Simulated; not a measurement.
# Ru4Er4Ge4, PBE: a self-consistent calculation at fixed positions

Program: an electronic-structure code (development build), plane waves with its own PAW datasets. The cell is a slab in vacuum. It was generated, and needn't be a real material.

## Input

Lengths are in Å, energies in eV and positions fractional. Keys for the starting density, mixing and convergence are left out.

```yaml
crystal:
  lattice:
    - [4.317123, 0.0, 0.0]
    - [-0.011756, -6.933099, 0.0]
    - [0.0, 0.0, 20.018276]
  atoms:
    - { symbol: Ru, position: [0.234532, 0.347858, 0.20852] }
    - { symbol: Ru, position: [0.74329, 0.162139, 0.023603] }
    - { symbol: Ru, position: [0.26932, 0.816133, 0.076064] }
    - { symbol: Ru, position: [0.796774, 0.665227, 0.266092] }
    - { symbol: Er, position: [0.315028, 0.055241, 0.313871] }
    - { symbol: Er, position: [0.710018, 0.544324, 0.124711] }
    - { symbol: Er, position: [0.272715, 0.547359, 0.342445] }
    - { symbol: Er, position: [0.687815, 0.00606, 0.174974] }
    - { symbol: Ge, position: [0.26658, 0.214097, 0.090821] }
    - { symbol: Ge, position: [0.758056, 0.329812, 0.258998] }
    - { symbol: Ge, position: [0.265419, 0.710138, 0.204623] }
    - { symbol: Ge, position: [0.716283, 0.791285, 0.028769] }
kpoints:
  mp_grid: { grid: [4, 3, 1], shift: [0.5, 0.5, 0.0] }
magnetization:
  spin_polarized: false
scf:
  occupations: { method: fermi_dirac }
  lower_state_search: "off"
hamiltonian:
  pseudopotentials: { kind: paw }
  xc: pbe
basis:
  ecutwfc: 420
```

## Result

- Free energy: -89037.8922 eV per cell, -7419.8243 eV per atom (its zero depends on the PAW datasets)
- Energy extrapolated to zero smearing: -89036.7273 eV per cell
- Valence electrons: 208
- k-points at the start of the run: 6
- Spin: not polarised

Electrons near each atom are the smooth valence density's integral over a sphere (radii in Å: Ru 1.40, Er 1.40, Ge 1.40). The spheres may overlap, only waves up to 11 Å⁻¹ are summed, and the values aren't ionic charges.

| Atom | Electrons |
|---|---|
| Ru 1 | 15.44 |
| Ru 2 | 14.91 |
| Ru 3 | 15.30 |
| Ru 4 | 15.37 |
| Er 5 | 19.99 |
| Er 6 | 20.22 |
| Er 7 | 20.13 |
| Er 8 | 20.10 |
| Ge 9 | 13.05 |
| Ge 10 | 13.55 |
| Ge 11 | 13.37 |
| Ge 12 | 13.38 |

Long-wave Fourier components of the smooth valence density, as the integral over the cell of the density times exp(-iG·r), in electrons:

| h k l | d, Å | Re | Im |
|---|---|---|---|
| 0 0 1 | 20.018 | 65.5 | -151 |
| 0 0 2 | 10.009 | -46.6 | -47.9 |
| 0 1 0 | 6.933 | -5.05 | 6.54 |
| 0 0 3 | 6.673 | 15.2 | -1.80 |
| 0 1 1 | 6.551 | 18.0 | 17.1 |
| 0 1 -1 | 6.551 | 11.6 | -8.88 |
| 0 1 2 | 5.699 | 24.0 | -3.91 |
| 0 1 -2 | 5.699 | 16.1 | 11.6 |
| 0 0 4 | 5.005 | 5.91 | -37.2 |
| 0 1 3 | 4.808 | 14.5 | -6.92 |
| 0 1 -3 | 4.808 | -1.11 | 7.41 |
| 1 0 0 | 4.317 | -21.9 | -0.64 |
| 1 0 1 | 4.220 | -17.9 | 44.0 |
| 1 0 -1 | 4.220 | 2.45 | 14.0 |

This state isn't known to be the ground state. Spin polarisation was switched off, and a magnetic state may lie much lower.
